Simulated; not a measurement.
# Ti8O23Ca8, r2SCAN: a self-consistent calculation at fixed positions

Program: an electronic-structure code (development build), plane waves with its own PAW datasets. The cell is a crystal's, with a point defect. It was generated, and needn't be a real material.

## Input

Lengths are in Å, energies in eV and positions fractional. Keys for the starting density, mixing and convergence are left out.

```yaml
crystal:
  lattice:
    - [7.76517619, 0.0, 0.0]
    - [0.0, 7.76517619, 0.0]
    - [0.0, 0.0, 7.76517619]
  atoms:
    - { symbol: Ti, position: [0.0, 0.0, 0.0] }
    - { symbol: Ti, position: [0.0, 0.0, 0.5] }
    - { symbol: Ti, position: [0.0, 0.5, 0.0] }
    - { symbol: Ti, position: [0.0, 0.5, 0.5] }
    - { symbol: Ti, position: [0.5, 0.0, 0.0] }
    - { symbol: Ti, position: [0.5, 0.0, 0.5] }
    - { symbol: Ti, position: [0.5, 0.5, 0.0], spin: 1.0 }
    - { symbol: Ti, position: [0.5, 0.5, 0.5], spin: 1.0 }
    - { symbol: O, position: [0.25, 0.0, 0.0] }
    - { symbol: O, position: [0.25, 0.0, 0.5] }
    - { symbol: O, position: [0.25, 0.5, 0.0] }
    - { symbol: O, position: [0.25, 0.5, 0.5] }
    - { symbol: O, position: [0.75, 0.0, 0.0] }
    - { symbol: O, position: [0.75, 0.0, 0.5] }
    - { symbol: O, position: [0.75, 0.5, 0.0] }
    - { symbol: O, position: [0.75, 0.5, 0.5] }
    - { symbol: O, position: [0.0, 0.25, 0.0] }
    - { symbol: O, position: [0.0, 0.25, 0.5] }
    - { symbol: O, position: [0.0, 0.75, 0.0] }
    - { symbol: O, position: [0.0, 0.75, 0.5] }
    - { symbol: O, position: [0.5, 0.25, 0.0] }
    - { symbol: O, position: [0.5, 0.25, 0.5] }
    - { symbol: O, position: [0.5, 0.75, 0.0] }
    - { symbol: O, position: [0.5, 0.75, 0.5] }
    - { symbol: O, position: [0.0, 0.0, 0.25] }
    - { symbol: O, position: [0.0, 0.0, 0.75] }
    - { symbol: O, position: [0.0, 0.5, 0.25] }
    - { symbol: O, position: [0.0, 0.5, 0.75] }
    - { symbol: O, position: [0.5, 0.0, 0.25] }
    - { symbol: O, position: [0.5, 0.0, 0.75] }
    - { symbol: O, position: [0.5, 0.5, 0.25] }
    - { symbol: Ca, position: [0.25, 0.25, 0.25] }
    - { symbol: Ca, position: [0.25, 0.25, 0.75] }
    - { symbol: Ca, position: [0.25, 0.75, 0.25] }
    - { symbol: Ca, position: [0.25, 0.75, 0.75] }
    - { symbol: Ca, position: [0.75, 0.25, 0.25] }
    - { symbol: Ca, position: [0.75, 0.25, 0.75] }
    - { symbol: Ca, position: [0.75, 0.75, 0.25] }
    - { symbol: Ca, position: [0.75, 0.75, 0.75] }
kpoints:
  mp_grid: { grid: [3, 3, 3], shift: [0.5, 0.5, 0.5] }
magnetization:
  spin_polarized: true
scf:
  occupations: { method: fermi_dirac, width: 0.0803 }
hamiltonian:
  pseudopotentials: { kind: paw }
  xc: r2scan
basis:
  ecutwfc: 500
```

## Result

- Free energy: -47755.0229 eV per cell, -1224.4878 eV per atom (its zero depends on the PAW datasets)
- Energy extrapolated to zero smearing: -47754.9626 eV per cell
- Valence electrons: 314
- k-points at the start of the run: 6
- Spin: collinear

Electrons near each atom are the smooth valence density's integral over a sphere (radii in Å: Ti 1.40, O 0.95, Ca 1.40). The spheres may overlap, only waves up to 11 Å⁻¹ are summed, and the values aren't ionic charges. The spin moments are the program's own, from other spheres that don't overlap.

| Atom | Electrons | Spin moment, μB |
|---|---|---|
| Ti 1 | 12.11 | 0.00 |
| Ti 2 | 12.11 | 0.00 |
| Ti 3 | 12.11 | 0.00 |
| Ti 4 | 12.11 | 0.00 |
| Ti 5 | 12.11 | 0.00 |
| Ti 6 | 12.11 | 0.00 |
| Ti 7 | 11.84 | 0.01 |
| Ti 8 | 11.84 | 0.01 |
| O 9 | 5.77 | 0.00 |
| O 10 | 5.77 | 0.00 |
| O 11 | 5.76 | 0.00 |
| O 12 | 5.76 | 0.00 |
| O 13 | 5.77 | 0.00 |
| O 14 | 5.77 | 0.00 |
| O 15 | 5.76 | 0.00 |
| O 16 | 5.76 | 0.00 |
| O 17 | 5.77 | 0.00 |
| O 18 | 5.77 | 0.00 |
| O 19 | 5.77 | 0.00 |
| O 20 | 5.77 | 0.00 |
| O 21 | 5.76 | 0.00 |
| O 22 | 5.76 | 0.00 |
| O 23 | 5.76 | 0.00 |
| O 24 | 5.76 | 0.00 |
| O 25 | 5.77 | 0.00 |
| O 26 | 5.77 | 0.00 |
| O 27 | 5.77 | 0.00 |
| O 28 | 5.77 | 0.00 |
| O 29 | 5.77 | 0.00 |
| O 30 | 5.77 | 0.00 |
| O 31 | 5.76 | 0.01 |
| Ca 32 | 8.31 | 0.00 |
| Ca 33 | 8.32 | 0.00 |
| Ca 34 | 8.31 | 0.00 |
| Ca 35 | 8.32 | 0.00 |
| Ca 36 | 8.31 | 0.00 |
| Ca 37 | 8.32 | 0.00 |
| Ca 38 | 8.31 | 0.00 |
| Ca 39 | 8.32 | 0.00 |

Long-wave Fourier components of the smooth valence density, as its integral over the cell times exp(-iG·r), in electrons:

| h k l | d, Å | Re | Im |
|---|---|---|---|
| 0 0 1 | 7.765 | 0.00 | -5.75 |
| 0 1 0 | 7.765 | 5.80 | 0.00 |
| 1 0 0 | 7.765 | 5.80 | 0.00 |
| 0 1 1 | 5.491 | 0.00 | 5.52 |
| 0 1 -1 | 5.491 | 0.00 | -5.52 |
| 1 0 1 | 5.491 | 0.00 | 5.52 |
| 1 0 -1 | 5.491 | 0.00 | -5.52 |
| 1 1 0 | 5.491 | -5.51 | 0.00 |
| 1 -1 0 | 5.491 | -5.51 | 0.00 |
| 1 1 1 | 4.483 | 0.00 | -5.29 |
| 1 1 -1 | 4.483 | 0.00 | 5.29 |
| 1 -1 1 | 4.483 | 0.00 | -5.29 |
| 1 -1 -1 | 4.483 | 0.00 | 5.29 |
| 0 0 2 | 3.883 | 60.5 | 0.00 |

This state isn't known to be the ground state.
